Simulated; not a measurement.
# PdLu, r2SCAN0: a self-consistent calculation at fixed positions

Program: an electronic-structure code (development build), plane waves with its own PAW datasets. The cell is a known structure type with other elements put in, at an estimated volume. It was generated, and needn't be a real material.

## Input

Lengths are in Å, energies in eV and positions fractional. Keys for the starting density, mixing and convergence are left out.

```yaml
crystal:
  lattice:
    - [3.371378, 0.0, 0.0]
    - [0.0, 3.371378, 0.0]
    - [0.0, 0.0, 3.371378]
  atoms:
    - { symbol: Pd, position: [0.0, 0.0, 0.0] }
    - { symbol: Lu, position: [0.5, 0.5, 0.5] }
kpoints:
  mp_grid: { grid: [3, 3, 3], shift: [0, 0, 0] }
magnetization:
  spin_polarized: false
scf:
  occupations: { method: methfessel_paxton, width: 0.1964 }
hamiltonian:
  pseudopotentials: { kind: paw }
  xc: r2scan0
basis:
  ecutwfc: 500
```

## Result

The hybrid ran on the mesh above. Its free energy and density were then corrected to a 5×5×5 mesh, by adding the change that an r2SCAN run showed between the two meshes.

- Free energy: -21725.3840 eV per cell, -10862.6920 eV per atom (its zero depends on the PAW datasets)
- Valence electrons: 43
- k-points at the start of the run: 4
- Spin: not polarised

Electrons near each atom are the smooth valence density's integral over a sphere (radii in Å: Pd 1.40, Lu 1.40). The spheres may overlap, only waves up to 11 Å⁻¹ are summed, and the values aren't ionic charges.

| Atom | Electrons |
|---|---|
| Pd 1 | 17.50 |
| Lu 2 | 22.92 |

Long-wave Fourier components of the smooth valence density, as its integral over the cell times exp(-iG·r), in electrons:

| h k l | d, Å | Re | Im |
|---|---|---|---|
| 0 0 1 | 3.371 | -5.51 | 0.00 |
| 0 1 0 | 3.371 | -5.51 | 0.00 |
| 1 0 0 | 3.371 | -5.51 | 0.00 |
| 0 1 1 | 2.384 | 24.0 | 0.00 |
| 0 1 -1 | 2.384 | 24.0 | 0.00 |
| 1 0 1 | 2.384 | 24.0 | 0.00 |
| 1 0 -1 | 2.384 | 24.0 | 0.00 |
| 1 1 0 | 2.384 | 24.0 | 0.00 |
| 1 -1 0 | 2.384 | 24.0 | 0.00 |
| 1 1 1 | 1.946 | -5.29 | 0.00 |
| 1 1 -1 | 1.946 | -5.29 | 0.00 |
| 1 -1 1 | 1.946 | -5.29 | 0.00 |
| 1 -1 -1 | 1.946 | -5.29 | 0.00 |
| 0 0 2 | 1.686 | 15.7 | 0.00 |

A later search on this cell and these settings reached a state 27 meV per atom lower, so the state above isn't the ground state.
